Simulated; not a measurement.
# Mg4Se8, a composed functional: a self-consistent calculation at fixed positions

Program: an electronic-structure code (development build), plane waves with its own PAW datasets. The cell is a known structure type with other elements put in, then strained and with its atoms displaced. It was generated, and needn't be a real material.

## Input

Lengths are in Å, energies in eV and positions fractional. Keys for the starting density, mixing and convergence are left out.

```yaml
crystal:
  lattice:
    - [6.513265, 0.103534, -0.094347]
    - [0.103534, 6.356827, 0.057021]
    - [-0.094347, 0.057021, 7.001809]
  atoms:
    - { symbol: Mg, position: [0.022703, 0.992802, 0.989689] }
    - { symbol: Mg, position: [0.504365, 0.984442, 0.506822] }
    - { symbol: Mg, position: [0.496687, 0.497978, 0.980447] }
    - { symbol: Mg, position: [0.996534, 0.508788, 0.506529] }
    - { symbol: Se, position: [0.396796, 0.406418, 0.404325] }
    - { symbol: Se, position: [0.137034, 0.62105, 0.898436] }
    - { symbol: Se, position: [0.885129, 0.119003, 0.613374] }
    - { symbol: Se, position: [0.6054, 0.91055, 0.117027] }
    - { symbol: Se, position: [0.599997, 0.623038, 0.599353] }
    - { symbol: Se, position: [0.888857, 0.371899, 0.089024] }
    - { symbol: Se, position: [0.121141, 0.893057, 0.37801] }
    - { symbol: Se, position: [0.392048, 0.088581, 0.895558] }
kpoints:
  mp_grid: { grid: [3, 3, 3], shift: [0.5, 0.5, 0.0] }
magnetization:
  spin_polarized: false
scf:
  occupations: { method: fermi_dirac }
  lower_state_search: "off"
hamiltonian:
  pseudopotentials: { kind: paw }
  xc: { exchange: { rpw86: 0.78, b88: 0.22 }, correlation: pbe }
basis:
  ecutwfc: 420
```

## Result

- Free energy: -51718.2661 eV per cell, -4309.8555 eV per atom (its zero depends on the PAW datasets)
- Energy extrapolated to zero smearing: -51718.2640 eV per cell
- Valence electrons: 168
- k-points at the start of the run: 14
- Spin: not polarised

Electrons near each atom are the smooth valence density's integral over a sphere (radii in Å: Mg 1.40, Se 1.40). The spheres may overlap, only waves up to 11 Å⁻¹ are summed, and the values aren't ionic charges.

| Atom | Electrons |
|---|---|
| Mg 1 | 8.96 |
| Mg 2 | 8.97 |
| Mg 3 | 8.87 |
| Mg 4 | 8.78 |
| Se 5 | 14.98 |
| Se 6 | 14.99 |
| Se 7 | 14.92 |
| Se 8 | 15.03 |
| Se 9 | 15.10 |
| Se 10 | 14.89 |
| Se 11 | 14.91 |
| Se 12 | 15.10 |

Long-wave Fourier components of the smooth valence density, as its integral over the cell times exp(-iG·r), in electrons:

| h k l | d, Å | Re | Im |
|---|---|---|---|
| 0 0 1 | 6.999 | 0.99 | 2.20 |
| 1 0 0 | 6.509 | -4.16 | -3.57 |
| 0 1 0 | 6.354 | 3.57 | 2.50 |
| 1 0 -1 | 4.835 | 2.65 | -2.49 |
| 0 1 1 | 4.747 | 4.30 | -4.80 |
| 1 0 1 | 4.700 | 2.64 | -3.39 |
| 0 1 -1 | 4.663 | 3.28 | -0.52 |
| 1 1 0 | 4.622 | 6.55 | -3.19 |
| 1 -1 0 | 4.474 | -5.79 | 4.40 |
| 1 1 -1 | 3.870 | -12.6 | -0.59 |
| 1 1 1 | 3.844 | -10.5 | 1.08 |
| 1 -1 -1 | 3.826 | -16.0 | -2.98 |
| 1 -1 1 | 3.716 | -20.0 | -2.67 |
| 0 0 2 | 3.499 | 52.9 | 1.82 |

This state isn't known to be the ground state.
